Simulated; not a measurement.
# Pt4Zr3EuGe4, r2SCAN: a self-consistent calculation at fixed positions

Program: an electronic-structure code (development build), plane waves with its own PAW datasets. The cell is a crystal's, with a point defect. It was generated, and needn't be a real material.

## Input

Lengths are in Å, energies in eV and positions fractional. Keys for the starting density, mixing and convergence are left out.

```yaml
crystal:
  lattice:
    - [7.036754, -0.044988, -0.038377]
    - [-0.02686, 4.257603, 0.004281]
    - [-0.044179, 0.008255, 8.176491]
  atoms:
    - { symbol: Pt, position: [0.161645, 0.248877, 0.061237] }
    - { symbol: Pt, position: [0.348947, 0.750047, 0.557929] }
    - { symbol: Pt, position: [0.650038, 0.252142, 0.437337] }
    - { symbol: Pt, position: [0.858013, 0.745063, 0.937492] }
    - { symbol: Zr, position: [0.034082, 0.24339, 0.680813] }
    - { symbol: Zr, position: [0.479237, 0.748618, 0.177528] }
    - { symbol: Zr, position: [0.521017, 0.233442, 0.817178] }
    - { symbol: Eu, position: [0.968354, 0.739462, 0.316709] }
    - { symbol: Ge, position: [0.257149, 0.26284, 0.373772] }
    - { symbol: Ge, position: [0.247178, 0.751455, 0.880219] }
    - { symbol: Ge, position: [0.746557, 0.261543, 0.124327] }
    - { symbol: Ge, position: [0.74993, 0.737996, 0.612401] }
kpoints:
  mp_grid: { grid: [3, 4, 3], shift: [0.5, 0.0, 0.5] }
magnetization:
  spin_polarized: false
scf:
  occupations: { method: cold, width: 0.0804 }
  lower_state_search: standard
hamiltonian:
  pseudopotentials: { kind: paw }
  xc: r2scan
basis:
  ecutwfc: 500
```

## Result

- Free energy: -88726.6336 eV per cell, -7393.8861 eV per atom (its zero depends on the PAW datasets)
- Energy extrapolated to zero smearing: -88726.6363 eV per cell
- Valence electrons: 181
- k-points at the start of the run: 19
- Spin: not polarised

Electrons near each atom are the smooth valence density's integral over a sphere (radii in Å: Pt 1.40, Zr 1.40, Eu 1.40, Ge 1.40). The spheres may overlap, only waves up to 11 Å⁻¹ are summed, and the values aren't ionic charges.

| Atom | Electrons |
|---|---|
| Pt 1 | 16.93 |
| Pt 2 | 16.89 |
| Pt 3 | 16.94 |
| Pt 4 | 16.87 |
| Zr 5 | 9.71 |
| Zr 6 | 9.73 |
| Zr 7 | 9.71 |
| Eu 8 | 14.71 |
| Ge 9 | 13.05 |
| Ge 10 | 13.05 |
| Ge 11 | 13.05 |
| Ge 12 | 13.02 |

Long-wave Fourier components of the smooth valence density, as its integral over the cell times exp(-iG·r), in electrons:

| h k l | d, Å | Re | Im |
|---|---|---|---|
| 0 0 1 | 8.176 | -2.11 | -5.72 |
| 1 0 0 | 7.036 | 3.45 | -0.42 |
| 1 0 -1 | 5.362 | 13.9 | 0.48 |
| 1 0 1 | 5.305 | 18.2 | -4.70 |
| 0 1 0 | 4.257 | -2.72 | 4.30 |
| 0 0 2 | 4.088 | 18.6 | 3.50 |
| 0 1 1 | 3.779 | -18.0 | 0.41 |
| 0 1 -1 | 3.773 | 20.2 | -4.28 |
| 1 -1 0 | 3.663 | 0.75 | -7.65 |
| 1 1 0 | 3.622 | -3.07 | 4.70 |
| 1 0 -2 | 3.551 | -12.9 | -4.17 |
| 1 0 2 | 3.518 | 6.72 | 3.14 |
| 2 0 0 | 3.518 | -28.4 | 2.45 |
| 1 -1 -1 | 3.352 | 7.04 | 1.00 |

This state isn't known to be the ground state.
